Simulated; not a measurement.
# In2Si2O6, PBE0: a self-consistent calculation at fixed positions

Program: an electronic-structure code (development build), plane waves with its own PAW datasets. The cell is a known structure type with other elements put in, then strained and with its atoms displaced. It was generated, and needn't be a real material.

## Input

Lengths are in Å, energies in eV and positions fractional. Keys for the starting density, mixing and convergence are left out.

```yaml
crystal:
  lattice:
    - [5.064347, -0.009365, 0.013789]
    - [-2.540284, 4.328853, 0.016871]
    - [-2.520724, 1.474239, 5.119078]
  atoms:
    - { symbol: In, position: [0.974219, 0.991589, 0.98604] }
    - { symbol: In, position: [0.487255, 0.527479, 0.492056] }
    - { symbol: Si, position: [0.248939, 0.748027, 0.747903] }
    - { symbol: Si, position: [0.766383, 0.281494, 0.24153] }
    - { symbol: O, position: [0.955708, 0.761989, 0.746273] }
    - { symbol: O, position: [0.260761, 0.444015, 0.736261] }
    - { symbol: O, position: [0.536252, 0.042434, 0.772051] }
    - { symbol: O, position: [0.056593, 0.238897, 0.247439] }
    - { symbol: O, position: [0.749169, 0.574459, 0.266674] }
    - { symbol: O, position: [0.448598, 0.947414, 0.261284] }
kpoints:
  mp_grid: { grid: [3, 3, 2], shift: [0, 0, 0] }
magnetization:
  spin_polarized: false
scf:
  occupations: { method: fermi_dirac }
hamiltonian:
  pseudopotentials: { kind: paw }
  xc: pbe0
total_charge: 2
basis:
  ecutwfc: 420
```

## Result

The hybrid ran on the mesh above. Its free energy and density were then corrected to a 4×4×4 mesh, by adding the change that a PBE run showed between the two meshes.

- Free energy: -15902.7694 eV per cell, -1590.2769 eV per atom (its zero depends on the PAW datasets)
- Valence electrons: 68
- k-points at the start of the run: 10
- Spin: not polarised

Electrons near each atom are the smooth valence density's integral over a sphere (radii in Å: In 1.40, Si 1.40, O 0.95). The spheres may overlap, only waves up to 11 Å⁻¹ are summed, and the values aren't ionic charges.

| Atom | Electrons |
|---|---|
| In 1 | 11.40 |
| In 2 | 11.62 |
| Si 3 | 7.46 |
| Si 4 | 6.26 |
| O 5 | 5.91 |
| O 6 | 5.88 |
| O 7 | 5.95 |
| O 8 | 5.84 |
| O 9 | 5.85 |
| O 10 | 5.83 |

Long-wave Fourier components of the smooth valence density, as its integral over the cell times exp(-iG·r), in electrons:

| h k l | d, Å | Re | Im |
|---|---|---|---|
| 0 0 1 | 5.118 | -0.68 | 0.38 |
| 1 -1 -1 | 4.210 | -1.09 | -0.85 |
| 1 0 0 | 4.208 | -0.48 | -0.15 |
| 0 1 0 | 4.150 | 1.06 | 3.04 |
| 1 -1 0 | 3.801 | 12.4 | 2.87 |
| 0 1 1 | 3.785 | 12.6 | -0.39 |
| 1 0 -1 | 3.776 | 10.1 | 1.55 |
| 1 0 1 | 2.897 | 19.3 | 2.53 |
| 1 -1 -2 | 2.887 | 16.1 | 2.63 |
| 0 1 -1 | 2.855 | 19.6 | -2.40 |
| 0 0 2 | 2.559 | -12.3 | 3.25 |
| 2 -1 -1 | 2.532 | 1.09 | 3.18 |
| 0 1 2 | 2.517 | -1.38 | 2.73 |
| 1 -1 1 | 2.513 | -0.08 | -0.95 |

This state isn't known to be the ground state.
